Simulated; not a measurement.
# Fe2Ni4S8Se, r2SCAN: a self-consistent calculation at fixed positions

Program: an electronic-structure code (development build), plane waves with its own PAW datasets. The cell is a crystal's, with a point defect. It was generated, and needn't be a real material.

## Input

Lengths are in Å, energies in eV and positions fractional. Keys for the starting density, mixing and convergence are left out.

```yaml
crystal:
  lattice:
    - [0.134257, 4.879332, 4.684531]
    - [5.168308, 0.00866, 4.810128]
    - [5.256962, 5.093583, -0.079994]
  atoms:
    - { symbol: Fe, position: [0.126383, 0.123371, 0.10065], spin: 4.0 }
    - { symbol: Fe, position: [0.863361, 0.87641, 0.891975], spin: 4.0 }
    - { symbol: Ni, position: [0.475926, 0.485177, 0.512144], spin: 2.0 }
    - { symbol: Ni, position: [0.992909, 0.50239, 0.51178], spin: 2.0 }
    - { symbol: Ni, position: [0.482609, 0.520594, 0.985167], spin: 2.0 }
    - { symbol: Ni, position: [0.508439, 0.994984, 0.477648], spin: 2.0 }
    - { symbol: S, position: [0.269415, 0.264083, 0.247305] }
    - { symbol: S, position: [0.244809, 0.737837, 0.783844] }
    - { symbol: S, position: [0.246292, 0.260147, 0.725184] }
    - { symbol: S, position: [0.746244, 0.282895, 0.714817] }
    - { symbol: S, position: [0.725286, 0.261857, 0.25871] }
    - { symbol: S, position: [0.741032, 0.727358, 0.737819] }
    - { symbol: S, position: [0.26965, 0.727544, 0.267264] }
    - { symbol: S, position: [0.730356, 0.769311, 0.286453] }
    - { symbol: Se, position: [0.967208, 0.881096, 0.225129] }
kpoints:
  mp_grid: { grid: [3, 3, 3], shift: [0.0, 0.5, 0.0] }
magnetization:
  spin_polarized: true
scf:
  occupations: { method: gaussian, width: 0.0137 }
hamiltonian:
  pseudopotentials: { kind: paw }
  xc: r2scan
basis:
  ecutwfc: 500
```

## Result

- Free energy: -45074.8833 eV per cell, -3004.9922 eV per atom (its zero depends on the PAW datasets)
- Energy extrapolated to zero smearing: -45074.8833 eV per cell
- Valence electrons: 168
- k-points at the start of the run: 14
- Spin: collinear
- Total spin moment of the cell: about 2.0 μB

Electrons near each atom are the smooth valence density's integral over a sphere (radii in Å: Fe 1.40, Ni 1.38, S 1.32, Se 1.40). The spheres may overlap, only waves up to 11 Å⁻¹ are summed, and the values aren't ionic charges. The spin moments are the program's own, from other spheres that don't overlap.

| Atom | Electrons | Spin moment, μB |
|---|---|---|
| Fe 1 | 16.20 | 2.71 |
| Fe 2 | 15.53 | 3.18 |
| Ni 3 | 17.69 | -1.00 |
| Ni 4 | 17.88 | -1.09 |
| Ni 5 | 17.76 | -0.95 |
| Ni 6 | 17.77 | -1.12 |
| S 7 | 5.37 | -0.05 |
| S 8 | 5.52 | 0.01 |
| S 9 | 5.51 | -0.11 |
| S 10 | 5.40 | -0.11 |
| S 11 | 5.49 | -0.01 |
| S 12 | 5.45 | -0.04 |
| S 13 | 6.03 | -0.02 |
| S 14 | 6.13 | 0.01 |
| Se 15 | 16.81 | 0.07 |

Long-wave Fourier components of the smooth valence density, as its integral over the cell times exp(-iG·r), in electrons:

| h k l | d, Å | Re | Im |
|---|---|---|---|
| 0 0 1 | 5.878 | -10.8 | -11.6 |
| 0 1 0 | 5.750 | -5.13 | 10.7 |
| 1 1 1 | 5.746 | 31.3 | -7.62 |
| 1 0 0 | 5.551 | -2.02 | 0.70 |
| 0 1 1 | 5.141 | 14.4 | -12.1 |
| 1 0 1 | 4.975 | 7.59 | -13.0 |
| 1 1 0 | 4.784 | 6.53 | 14.5 |
| 1 1 2 | 3.657 | -27.7 | -10.8 |
| 0 1 -1 | 3.524 | 18.4 | 19.1 |
| 1 2 1 | 3.521 | -13.7 | 10.8 |
| 1 -1 0 | 3.499 | 34.3 | -0.56 |
| 1 0 -1 | 3.484 | 23.3 | 7.07 |
| 2 1 1 | 3.378 | -13.4 | -3.34 |
| 0 1 2 | 3.111 | -47.3 | -3.09 |

This state isn't known to be the ground state.
